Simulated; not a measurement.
# CuO2Ca2P2, a composed functional: a self-consistent calculation at fixed positions

Program: an electronic-structure code (development build), plane waves with its own PAW datasets. The cell is a known structure type with other elements put in, at an estimated volume. It was generated, and needn't be a real material.

## Input

Lengths are in Å, energies in eV and positions fractional. Keys for the starting density, mixing and convergence are left out.

```yaml
crystal:
  lattice:
    - [0.0, 3.649467, 0.0]
    - [3.649467, 0.0, 0.0]
    - [1.824733, 1.824733, -8.129599]
  atoms:
    - { symbol: Cu, position: [0.0, 0.0, 0.0] }
    - { symbol: O, position: [0.5, 0.0, 0.0] }
    - { symbol: O, position: [0.0, 0.5, 0.0] }
    - { symbol: Ca, position: [0.4097, 0.4097, 0.1806] }
    - { symbol: Ca, position: [0.5903, 0.5903, 0.8194] }
    - { symbol: P, position: [0.1707, 0.1707, 0.6586] }
    - { symbol: P, position: [0.8293, 0.8293, 0.3414] }
kpoints:
  mp_grid: { grid: [3, 3, 2], shift: [0, 0, 0] }
magnetization:
  spin_polarized: false
scf:
  occupations: { method: fermi_dirac }
hamiltonian:
  pseudopotentials: { kind: paw }
  xc: { exchange: pbe, correlation: pbe, exx: { coeff: 0.405 } }
basis:
  ecutwfc: 420
```

## Result

The hybrid ran on the mesh above. Its free energy and density were then corrected to a 5×5×3 mesh, by adding the change that a PBE run showed between the two meshes.

- Free energy: -12907.5083 eV per cell, -1843.9298 eV per atom (its zero depends on the PAW datasets)
- Valence electrons: 61
- k-points at the start of the run: 8
- Spin: not polarised

Electrons near each atom are the smooth valence density's integral over a sphere (radii in Å: Cu 1.40, O 0.95, Ca 1.40, P 1.39). The spheres may overlap, only waves up to 11 Å⁻¹ are summed, and the values aren't ionic charges.

| Atom | Electrons |
|---|---|
| Cu 1 | 20.20 |
| O 2 | 5.86 |
| O 3 | 5.86 |
| Ca 4 | 8.71 |
| Ca 5 | 8.71 |
| P 6 | 4.05 |
| P 7 | 4.05 |

Long-wave Fourier components of the smooth valence density, as its integral over the cell times exp(-iG·r), in electrons:

| h k l | d, Å | Re | Im |
|---|---|---|---|
| 0 0 1 | 8.130 | 32.6 | 0.00 |
| 0 0 2 | 4.065 | 15.3 | 0.00 |
| 0 1 0 | 3.561 | 6.93 | 0.00 |
| 0 1 1 | 3.561 | 6.94 | 0.00 |
| 1 0 0 | 3.561 | 6.93 | 0.00 |
| 1 0 1 | 3.561 | 6.94 | 0.00 |
| 0 1 2 | 3.027 | 12.5 | 0.00 |
| 0 1 -1 | 3.027 | 12.5 | 0.00 |
| 1 0 2 | 3.027 | 12.5 | 0.00 |
| 1 0 -1 | 3.027 | 12.5 | 0.00 |
| 0 0 3 | 2.710 | 14.8 | 0.00 |
| 1 1 1 | 2.581 | 17.2 | 0.00 |
| 1 -1 0 | 2.581 | 17.2 | 0.00 |
| 1 1 2 | 2.460 | 8.40 | 0.00 |

This state isn't known to be the ground state.
